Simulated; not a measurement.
# Br2Gd6Fe, PBE: a self-consistent calculation at fixed positions

Program: an electronic-structure code (development build), plane waves with its own PAW datasets. The cell is a known structure type with other elements put in, then strained and with its atoms displaced. It was generated, and needn't be a real material.

## Input

Lengths are in Å, energies in eV and positions fractional. Keys for the starting density, mixing and convergence are left out.

```yaml
crystal:
  lattice:
    - [8.221852, -0.055257, -0.056989]
    - [-4.158779, 7.320945, -0.023609]
    - [-0.027752, -0.029298, 4.095944]
  atoms:
    - { symbol: Br, position: [0.344476, 0.673492, 0.006498] }
    - { symbol: Br, position: [0.665276, 0.335027, 0.9865] }
    - { symbol: Gd, position: [0.605736, 0.996864, 0.538519] }
    - { symbol: Gd, position: [0.394595, 0.402363, 0.483864] }
    - { symbol: Gd, position: [0.983529, 0.591908, 0.506108] }
    - { symbol: Fe, position: [0.007499, 0.001064, 0.509408] }
    - { symbol: Gd, position: [0.231826, 0.005701, 0.02377] }
    - { symbol: Gd, position: [0.761679, 0.750722, 0.99689] }
    - { symbol: Gd, position: [0.000689, 0.229831, 0.976688] }
kpoints:
  mp_grid: { grid: [3, 3, 5], shift: [0.0, 0.0, 0.5] }
magnetization:
  spin_polarized: false
scf:
  occupations: { method: fermi_dirac }
  lower_state_search: "off"
hamiltonian:
  pseudopotentials: { kind: paw }
  xc: pbe
basis:
  ecutwfc: 420
```

## Result

- Free energy: -66002.5505 eV per cell, -7333.6167 eV per atom (its zero depends on the PAW datasets)
- Energy extrapolated to zero smearing: -66000.1357 eV per cell
- Valence electrons: 138
- k-points at the start of the run: 23
- Spin: not polarised

Electrons near each atom are the smooth valence density's integral over a sphere (radii in Å: Br 1.40, Gd 1.40, Fe 1.40). The spheres may overlap, only waves up to 11 Å⁻¹ are summed, and the values aren't ionic charges.

| Atom | Electrons |
|---|---|
| Br 1 | 6.10 |
| Br 2 | 6.11 |
| Gd 3 | 15.87 |
| Gd 4 | 15.88 |
| Gd 5 | 15.86 |
| Fe 6 | 15.63 |
| Gd 7 | 15.97 |
| Gd 8 | 15.95 |
| Gd 9 | 15.97 |

Long-wave Fourier components of the smooth valence density, as its integral over the cell times exp(-iG·r), in electrons:

| h k l | d, Å | Re | Im |
|---|---|---|---|
| 0 1 0 | 7.292 | 17.1 | -0.56 |
| 1 -1 0 | 7.203 | 21.2 | -0.83 |
| 1 0 0 | 7.121 | 18.6 | 1.16 |
| 1 -2 0 | 4.209 | -6.40 | 5.18 |
| 1 1 0 | 4.160 | -7.05 | 0.09 |
| 2 -1 0 | 4.110 | -3.58 | -9.56 |
| 0 0 1 | 4.095 | -4.55 | 3.53 |
| 0 2 0 | 3.646 | 18.0 | -3.00 |
| 2 -2 0 | 3.602 | 14.2 | -1.95 |
| 0 1 -1 | 3.593 | 4.67 | -2.51 |
| 1 0 -1 | 3.580 | 9.28 | -1.66 |
| 1 -1 -1 | 3.568 | 10.2 | 2.29 |
| 2 0 0 | 3.560 | 15.3 | 0.42 |
| 1 -1 1 | 3.553 | 1.15 | -3.59 |

This state isn't known to be the ground state.
